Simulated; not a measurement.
# Co4Cr2Ga2, a composed functional: a self-consistent calculation at fixed positions

Program: an electronic-structure code (development build), plane waves with its own PAW datasets. The cell is a crystal's, with a point defect. It was generated, and needn't be a real material.

## Input

Lengths are in Å, energies in eV and positions fractional. Keys for the starting density, mixing and convergence are left out.

```yaml
crystal:
  lattice:
    - [-2.868334, 0.001357, 2.919763]
    - [2.87625, -0.038361, 2.927679]
    - [-0.039718, 5.780847, -0.037005]
  atoms:
    - { symbol: Co, position: [0.046738, 0.472435, 0.204567] }
    - { symbol: Co, position: [0.495944, 0.952327, 0.769253] }
    - { symbol: Co, position: [0.951737, 0.540667, 0.73442] }
    - { symbol: Cr, position: [0.475205, 0.961616, 0.211108] }
    - { symbol: Cr, position: [0.009643, 0.014455, 0.990792] }
    - { symbol: Co, position: [0.518477, 0.472972, 0.498848] }
    - { symbol: Ga, position: [0.999148, 0.952024, 0.507856] }
    - { symbol: Ga, position: [0.494496, 0.503645, 0.008855] }
kpoints:
  mp_grid: { grid: [5, 5, 3], shift: [0.5, 0.5, 0.5] }
magnetization:
  spin_polarized: false
scf:
  occupations: { method: fermi_dirac }
  lower_state_search: "off"
hamiltonian:
  pseudopotentials: { kind: paw }
  xc: { exchange: { slater: 0.51, pbe: 0.49 }, correlation: pbe }
basis:
  ecutwfc: 420
```

## Result

- Free energy: -34441.9254 eV per cell, -4305.2407 eV per atom (its zero depends on the PAW datasets)
- Energy extrapolated to zero smearing: -34441.7140 eV per cell
- Valence electrons: 122
- k-points at the start of the run: 38
- Spin: not polarised

Electrons near each atom are the smooth valence density's integral over a sphere (radii in Å: Co 1.39, Cr 1.40, Ga 1.40). The spheres may overlap, only waves up to 11 Å⁻¹ are summed, and the values aren't ionic charges.

| Atom | Electrons |
|---|---|
| Co 1 | 17.11 |
| Co 2 | 17.03 |
| Co 3 | 17.09 |
| Cr 4 | 13.91 |
| Cr 5 | 13.87 |
| Co 6 | 16.69 |
| Ga 7 | 12.42 |
| Ga 8 | 12.90 |

Long-wave Fourier components of the smooth valence density, as the integral over the cell of the density times exp(-iG·r), in electrons:

| h k l | d, Å | Re | Im |
|---|---|---|---|
| 0 0 1 | 5.780 | 4.58 | 4.47 |
| 0 1 0 | 4.103 | -7.02 | 8.02 |
| 1 0 0 | 4.092 | -1.09 | -1.31 |
| 0 1 -1 | 3.376 | 13.1 | -5.76 |
| 1 0 1 | 3.341 | -6.58 | -5.90 |
| 1 0 -1 | 3.338 | 11.1 | -3.01 |
| 0 1 1 | 3.317 | -1.46 | 3.34 |
| 1 1 0 | 2.924 | -6.06 | -4.58 |
| 0 0 2 | 2.890 | -3.44 | -11.2 |
| 1 -1 0 | 2.872 | -4.12 | -2.17 |
| 1 1 -1 | 2.622 | -10.6 | -1.60 |
| 1 1 1 | 2.596 | -5.90 | -8.71 |
| 1 -1 1 | 2.586 | 1.10 | 6.59 |
| 1 -1 -1 | 2.558 | -16.5 | 11.5 |

This state isn't known to be the ground state. Spin polarisation was switched off, and a magnetic state may lie much lower.
